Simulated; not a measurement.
# O4SiClBi2, a composed functional: a self-consistent calculation at fixed positions

Program: an electronic-structure code (development build), plane waves with its own PAW datasets. The cell is a known structure type with other elements put in, at an estimated volume. It was generated, and needn't be a real material.

## Input

Lengths are in Å, energies in eV and positions fractional. Keys for the starting density, mixing and convergence are left out.

```yaml
crystal:
  lattice:
    - [3.733471, 0.0, 0.0]
    - [0.0, 3.733471, 0.0]
    - [0.0, 0.0, 8.617643]
  atoms:
    - { symbol: O, position: [0.5, 0.0, 0.846] }
    - { symbol: O, position: [0.0, 0.5, 0.846] }
    - { symbol: O, position: [0.5, 0.0, 0.154] }
    - { symbol: O, position: [0.0, 0.5, 0.154] }
    - { symbol: Si, position: [0.0, 0.0, 0.0] }
    - { symbol: Cl, position: [0.0, 0.0, 0.5] }
    - { symbol: Bi, position: [0.5, 0.5, 0.7193] }
    - { symbol: Bi, position: [0.5, 0.5, 0.2807] }
kpoints:
  mp_grid: { grid: [5, 5, 2], shift: [0.0, 0.0, 0.5] }
magnetization:
  spin_polarized: false
scf:
  occupations: { method: fermi_dirac }
  lower_state_search: "off"
hamiltonian:
  pseudopotentials: { kind: paw }
  xc: { exchange: r2scan, correlation: pbesol }
basis:
  ecutwfc: 500
```

## Result

- Free energy: -28857.3154 eV per cell, -3607.1644 eV per atom (its zero depends on the PAW datasets)
- Energy extrapolated to zero smearing: -28857.2756 eV per cell
- Valence electrons: 65
- k-points at the start of the run: 6
- Spin: not polarised

Electrons near each atom are the smooth valence density's integral over a sphere (radii in Å: O 0.95, Si 1.40, Cl 1.28, Bi 1.40). The spheres may overlap, only waves up to 11 Å⁻¹ are summed, and the values aren't ionic charges.

| Atom | Electrons |
|---|---|
| O 1 | 5.74 |
| O 2 | 5.74 |
| O 3 | 5.74 |
| O 4 | 5.74 |
| Si 5 | 2.78 |
| Cl 6 | 6.27 |
| Bi 7 | 12.85 |
| Bi 8 | 12.85 |

Long-wave Fourier components of the smooth valence density, as its integral over the cell times exp(-iG·r), in electrons:

| h k l | d, Å | Re | Im |
|---|---|---|---|
| 0 0 1 | 8.618 | 4.84 | 0.00 |
| 0 0 2 | 4.309 | -19.9 | 0.00 |
| 0 1 0 | 3.733 | -12.9 | 0.00 |
| 1 0 0 | 3.733 | -12.9 | 0.00 |
| 0 1 1 | 3.426 | 0.65 | 0.00 |
| 0 1 -1 | 3.426 | 0.65 | 0.00 |
| 1 0 1 | 3.426 | 0.65 | 0.00 |
| 1 0 -1 | 3.426 | 0.65 | 0.00 |
| 0 0 3 | 2.873 | -11.3 | 0.00 |
| 0 1 2 | 2.822 | 17.5 | 0.00 |
| 0 1 -2 | 2.822 | 17.5 | 0.00 |
| 1 0 2 | 2.822 | 17.5 | 0.00 |
| 1 0 -2 | 2.822 | 17.5 | 0.00 |
| 1 1 0 | 2.640 | 0.54 | 0.00 |

This state isn't known to be the ground state.
